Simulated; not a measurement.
# AsTl, PBE: a self-consistent calculation at fixed positions

Program: an electronic-structure code (development build), plane waves with its own PAW datasets. The cell is a known structure type with other elements put in, at an estimated volume. It was generated, and needn't be a real material.

## Input

Lengths are in Å, energies in eV and positions fractional. Keys for the starting density, mixing and convergence are left out.

```yaml
crystal:
  lattice:
    - [0.0, 2.98793, 2.98793]
    - [2.98793, 0.0, 2.98793]
    - [2.98793, 2.98793, 0.0]
  atoms:
    - { symbol: As, position: [0.0, 0.0, 0.0] }
    - { symbol: Tl, position: [0.5, 0.5, 0.5] }
kpoints:
  mp_grid: { grid: [5, 5, 5], shift: [0.0, 0.0, 0.0] }
magnetization:
  spin_polarized: false
scf:
  occupations: { method: methfessel_paxton, width: 0.0264 }
  lower_state_search: "off"
hamiltonian:
  pseudopotentials: { kind: paw }
  xc: pbe
basis:
  ecutwfc: 420
```

## Result

- Free energy: -16299.7525 eV per cell, -8149.8762 eV per atom (its zero depends on the PAW datasets)
- Energy extrapolated to zero smearing: -16299.7522 eV per cell
- Valence electrons: 28
- k-points at the start of the run: 10
- Spin: not polarised

Electrons near each atom are the smooth valence density's integral over a sphere (radii in Å: As 1.40, Tl 1.40). The spheres may overlap, only waves up to 11 Å⁻¹ are summed, and the values aren't ionic charges.

| Atom | Electrons |
|---|---|
| As 1 | 13.83 |
| Tl 2 | 11.22 |

Long-wave Fourier components of the smooth valence density, as its integral over the cell times exp(-iG·r), in electrons:

| h k l | d, Å | Re | Im |
|---|---|---|---|
| 0 0 1 | 3.450 | 3.02 | 0.00 |
| 0 1 0 | 3.450 | 3.02 | 0.00 |
| 1 0 0 | 3.450 | 3.02 | 0.00 |
| 1 1 1 | 3.450 | 3.02 | 0.00 |
| 0 1 1 | 2.988 | 16.8 | 0.00 |
| 1 0 1 | 2.988 | 16.8 | 0.00 |
| 1 1 0 | 2.988 | 16.8 | 0.00 |
| 1 2 1 | 2.113 | 11.7 | 0.00 |
| 2 1 1 | 2.113 | 11.7 | 0.00 |
| 0 1 -1 | 2.113 | 11.7 | 0.00 |
| 1 0 -1 | 2.113 | 11.7 | 0.00 |
| 1 1 2 | 2.113 | 11.7 | 0.00 |
| 1 -1 0 | 2.113 | 11.7 | 0.00 |
| 0 1 2 | 1.802 | 3.29 | 0.00 |

This state isn't known to be the ground state.
